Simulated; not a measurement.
# Sb4P3AsEu2In2, a composed functional: a self-consistent calculation at fixed positions

Program: an electronic-structure code (development build), plane waves with its own PAW datasets. The cell is a crystal's, with a point defect. It was generated, and needn't be a real material.

## Input

Lengths are in Å, energies in eV and positions fractional. Keys for the starting density, mixing and convergence are left out.

```yaml
crystal:
  lattice:
    - [-0.034242, 0.042933, 6.683787]
    - [6.754519, 0.014441, -0.034354]
    - [3.410557, 7.143371, -3.310821]
  atoms:
    - { symbol: Sb, position: [0.835759, 0.45698, 0.606353] }
    - { symbol: Sb, position: [0.143637, 0.537911, 0.37733] }
    - { symbol: Sb, position: [0.664095, 0.076092, 0.363257] }
    - { symbol: Sb, position: [0.274453, 0.942896, 0.640191] }
    - { symbol: P, position: [0.611308, 0.585549, 0.180624] }
    - { symbol: As, position: [0.437658, 0.341044, 0.82055] }
    - { symbol: P, position: [0.915829, 0.835472, 0.791744] }
    - { symbol: P, position: [0.069689, 0.190156, 0.217739] }
    - { symbol: Eu, position: [0.25403, 0.015294, 0.03924] }
    - { symbol: Eu, position: [0.761419, 0.996993, 0.983167] }
    - { symbol: In, position: [0.746447, 0.499567, 0.956058] }
    - { symbol: In, position: [0.245097, 0.49071, 0.997767] }
kpoints:
  mp_grid: { grid: [3, 3, 3], shift: [0.0, 0.0, 0.0] }
magnetization:
  spin_polarized: false
scf:
  occupations: { method: fermi_dirac }
  lower_state_search: standard
hamiltonian:
  pseudopotentials: { kind: paw }
  xc: { exchange: r2scan, correlation: pbesol }
total_charge: 2
basis:
  ecutwfc: 500
```

## Result

- Free energy: -62016.2491 eV per cell, -5168.0208 eV per atom (its zero depends on the PAW datasets)
- Energy extrapolated to zero smearing: -62016.0539 eV per cell
- Valence electrons: 148
- k-points at the start of the run: 14
- Spin: not polarised

Electrons near each atom are the smooth valence density's integral over a sphere (radii in Å: Sb 1.40, P 1.39, As 1.40, Eu 1.40, In 1.40). The spheres may overlap, only waves up to 11 Å⁻¹ are summed, and the values aren't ionic charges.

| Atom | Electrons |
|---|---|
| Sb 1 | 12.75 |
| Sb 2 | 12.73 |
| Sb 3 | 12.75 |
| Sb 4 | 12.72 |
| P 5 | 4.30 |
| As 6 | 14.18 |
| P 7 | 4.33 |
| P 8 | 4.34 |
| Eu 9 | 14.68 |
| Eu 10 | 14.72 |
| In 11 | 11.56 |
| In 12 | 11.43 |

Long-wave Fourier components of the smooth valence density, as its integral over the cell times exp(-iG·r), in electrons:

| h k l | d, Å | Re | Im |
|---|---|---|---|
| 0 0 1 | 7.157 | 24.3 | 9.01 |
| 0 1 1 | 6.119 | 7.28 | -10.6 |
| 0 1 0 | 6.098 | -2.25 | -13.2 |
| 1 0 0 | 6.087 | -1.77 | -3.00 |
| 1 0 -1 | 6.025 | -9.35 | 4.95 |
| 1 -1 -1 | 4.775 | 2.61 | -10.0 |
| 1 1 0 | 4.726 | -4.71 | 8.85 |
| 1 -1 0 | 3.984 | -11.1 | -11.1 |
| 1 1 1 | 3.967 | 13.6 | 10.8 |
| 1 -1 -2 | 3.961 | 16.1 | 4.83 |
| 1 1 -1 | 3.922 | -4.89 | 0.25 |
| 1 0 1 | 3.908 | -7.93 | -7.77 |
| 0 1 2 | 3.905 | 11.2 | -7.86 |
| 0 1 -1 | 3.889 | 2.81 | 2.26 |

This state isn't known to be the ground state.
